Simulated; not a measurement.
# Be2Cu2, PBE0: a self-consistent calculation at fixed positions

Program: an electronic-structure code (development build), plane waves with its own PAW datasets. The cell is strained, with displaced atoms. It was generated, and needn't be a real material.

## Input

Lengths are in Å, energies in eV and positions fractional. Keys for the starting density, mixing and convergence are left out.

```yaml
crystal:
  lattice:
    - [5.470225, 0.010927, 0.068123]
    - [0.005464, 2.728168, 0.123611]
    - [0.034062, 0.123611, 2.844218]
  atoms:
    - { symbol: Be, position: [0.983486, 0.996247, 0.028487] }
    - { symbol: Be, position: [0.499749, 0.977215, 0.0201] }
    - { symbol: Cu, position: [0.256006, 0.520919, 0.484474], spin: 1.0 }
    - { symbol: Cu, position: [0.751306, 0.49467, 0.502667], spin: 1.0 }
kpoints:
  mp_grid: { grid: [2, 4, 4], shift: [0, 0, 0] }
magnetization:
  spin_polarized: true
scf:
  occupations: { method: gaussian, width: 0.1179 }
hamiltonian:
  pseudopotentials: { kind: paw }
  xc: pbe0
basis:
  ecutwfc: 420
```

## Result

The hybrid ran on the mesh above. Its free energy and density were then corrected to a 4×7×6 mesh, by adding the change that a PBE run showed between the two meshes.

- Free energy: -13434.4448 eV per cell, -3358.6112 eV per atom (its zero depends on the PAW datasets)
- Valence electrons: 42
- k-points at the start of the run: 20
- Spin: collinear, with every site's spin moment under 0.01 μB

Electrons near each atom are the smooth valence density's integral over a sphere (radii in Å: Be 1.31, Cu 1.40). The spheres may overlap, only waves up to 11 Å⁻¹ are summed, and the values aren't ionic charges.

| Atom | Electrons |
|---|---|
| Be 1 | 1.99 |
| Be 2 | 2.03 |
| Cu 3 | 18.78 |
| Cu 4 | 18.86 |

Long-wave Fourier components of the smooth valence density, as the integral over the cell of the density times exp(-iG·r), in electrons:

| h k l | d, Å | Re | Im |
|---|---|---|---|
| 1 0 0 | 5.469 | -0.52 | 0.15 |
| 0 0 1 | 2.835 | -27.4 | -1.34 |
| 2 0 0 | 2.735 | -27.1 | 1.40 |
| 0 1 0 | 2.720 | -26.9 | 1.46 |
| 1 0 1 | 2.542 | -1.15 | 0.00 |
| 1 0 -1 | 2.493 | 1.90 | -0.07 |
| 1 1 0 | 2.438 | 2.54 | -0.19 |
| 1 -1 0 | 2.433 | -1.78 | 0.02 |
| 0 1 1 | 2.056 | 23.3 | -0.21 |
| 2 0 1 | 1.992 | 22.7 | -0.13 |
| 2 0 -1 | 1.945 | 22.1 | -1.90 |
| 1 1 1 | 1.937 | -0.89 | 0.02 |
| 2 1 0 | 1.931 | 21.8 | -2.08 |
| 2 -1 0 | 1.926 | 22.0 | 0.06 |

This state isn't known to be the ground state.
